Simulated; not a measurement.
# GeZn2, a composed functional: a self-consistent calculation at fixed positions

Program: an electronic-structure code (development build), plane waves with its own PAW datasets. The cell is a known structure type with other elements put in, then strained and with its atoms displaced. It was generated, and needn't be a real material.

## Input

Lengths are in Å, energies in eV and positions fractional. Keys for the starting density, mixing and convergence are left out.

```yaml
crystal:
  lattice:
    - [-0.073467, 3.299496, 2.981982]
    - [3.137957, -0.158763, 3.067277]
    - [3.061537, 3.308372, -0.082343]
  atoms:
    - { symbol: Ge, position: [0.0355, 0.981943, 0.996506] }
    - { symbol: Zn, position: [0.239709, 0.250283, 0.257871] }
    - { symbol: Zn, position: [0.751307, 0.751532, 0.755017] }
kpoints:
  mp_grid: { grid: [5, 5, 5], shift: [0.0, 0.5, 0.0] }
magnetization:
  spin_polarized: false
scf:
  occupations: { method: fermi_dirac }
  lower_state_search: "off"
hamiltonian:
  pseudopotentials: { kind: paw }
  xc: { exchange: r2scan, correlation: pbe }
basis:
  ecutwfc: 500
```

## Result

- Free energy: -10951.6207 eV per cell, -3650.5402 eV per atom (its zero depends on the PAW datasets)
- Energy extrapolated to zero smearing: -10951.6108 eV per cell
- Valence electrons: 38
- k-points at the start of the run: 63
- Spin: not polarised

Electrons near each atom are the smooth valence density's integral over a sphere (radii in Å: Ge 1.40, Zn 1.40). The spheres may overlap, only waves up to 11 Å⁻¹ are summed, and the values aren't ionic charges.

| Atom | Electrons |
|---|---|
| Ge 1 | 12.87 |
| Zn 2 | 10.98 |
| Zn 3 | 10.98 |

Long-wave Fourier components of the smooth valence density, as its integral over the cell times exp(-iG·r), in electrons:

| h k l | d, Å | Re | Im |
|---|---|---|---|
| 0 1 0 | 3.797 | 10.9 | 1.25 |
| 0 0 1 | 3.685 | 10.6 | 0.24 |
| 1 0 0 | 3.668 | 11.1 | -2.37 |
| 1 1 1 | 3.563 | 9.96 | -0.92 |
| 1 0 1 | 3.377 | -7.70 | -1.87 |
| 0 1 1 | 3.134 | -7.35 | 2.15 |
| 1 1 0 | 3.063 | -7.25 | -1.47 |
| 1 -1 0 | 2.352 | 22.2 | -2.18 |
| 0 1 -1 | 2.330 | 22.5 | 1.24 |
| 1 1 2 | 2.246 | 21.9 | -1.33 |
| 2 1 1 | 2.212 | 21.3 | -2.22 |
| 1 0 -1 | 2.191 | 21.2 | -0.91 |
| 1 2 1 | 2.190 | 21.5 | -0.13 |
| 1 -1 1 | 2.061 | 7.33 | -2.29 |

This state isn't known to be the ground state.
